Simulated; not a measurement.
# FeAs, r2SCAN +U with spin-orbit coupling: a self-consistent calculation at fixed positions

Program: an electronic-structure code (development build), plane waves with its own PAW datasets. The cell is a known structure type with other elements put in, at an estimated volume. It was generated, and needn't be a real material.

## Input

Lengths are in Å, energies in eV and positions fractional. Keys for the starting density, mixing and convergence are left out.

```yaml
crystal:
  lattice:
    - [0.0, 2.58881462, 2.58881462]
    - [2.58881462, 0.0, 2.58881462]
    - [2.58881462, 2.58881462, 0.0]
  atoms:
    - { symbol: Fe, position: [0.0, 0.0, 0.0] }
    - { symbol: As, position: [0.5, 0.5, 0.5] }
kpoints:
  mp_grid: { grid: [6, 6, 6], shift: [0.0, 0.0, 0.0] }
magnetization:
  noncollinear: true
  spin_orbit: true
scf:
  occupations: { method: fermi_dirac }
hamiltonian:
  pseudopotentials: { kind: paw_fr }
  xc: r2scan
  hubbard:
    projectors: all-electron-ortho-atomic
    sites: [{ species: Fe, l: d, u: 7.96, j: 0.41 }]
basis:
  ecutwfc: 500
```

## Result

- Free energy: -9340.5187 eV per cell, -4670.2594 eV per atom (its zero depends on the PAW datasets)
- Energy extrapolated to zero smearing: -9340.4920 eV per cell
- Valence electrons: 31
- k-points at the start of the run: 16
- Spin: spinor wavefunctions, with every site's spin moment under 0.01 μB

Electrons near each atom are the smooth valence density's integral over a sphere (radii in Å: Fe 1.40, As 1.40). The spheres may overlap, only waves up to 11 Å⁻¹ are summed, and the values aren't ionic charges.

| Atom | Electrons |
|---|---|
| Fe 1 | 15.31 |
| As 2 | 14.15 |

Eigenvalues of the Hubbard occupation matrices (spin and orbital together):

- Fe 1 3d: 0.15 0.15 0.15 0.15 0.99 0.99 0.99 0.99 0.99 0.99

Long-wave Fourier components of the smooth valence density, as its integral over the cell times exp(-iG·r), in electrons:

| h k l | d, Å | Re | Im |
|---|---|---|---|
| 0 0 1 | 2.989 | 1.30 | 0.00 |
| 0 1 0 | 2.989 | 1.30 | 0.00 |
| 1 0 0 | 2.989 | 1.30 | 0.00 |
| 1 1 1 | 2.989 | 1.30 | 0.00 |
| 0 1 1 | 2.589 | 19.3 | 0.00 |
| 1 0 1 | 2.589 | 19.3 | 0.00 |
| 1 1 0 | 2.589 | 19.3 | 0.00 |
| 0 1 -1 | 1.831 | 14.2 | 0.00 |
| 1 0 -1 | 1.831 | 14.2 | 0.00 |
| 1 1 2 | 1.831 | 14.2 | 0.00 |
| 1 -1 0 | 1.831 | 14.2 | 0.00 |
| 1 2 1 | 1.831 | 14.2 | 0.00 |
| 2 1 1 | 1.831 | 14.2 | 0.00 |
| 0 1 2 | 1.561 | 0.98 | 0.00 |

A later search on this cell and these settings reached a lower state, so the state above isn't the ground state.
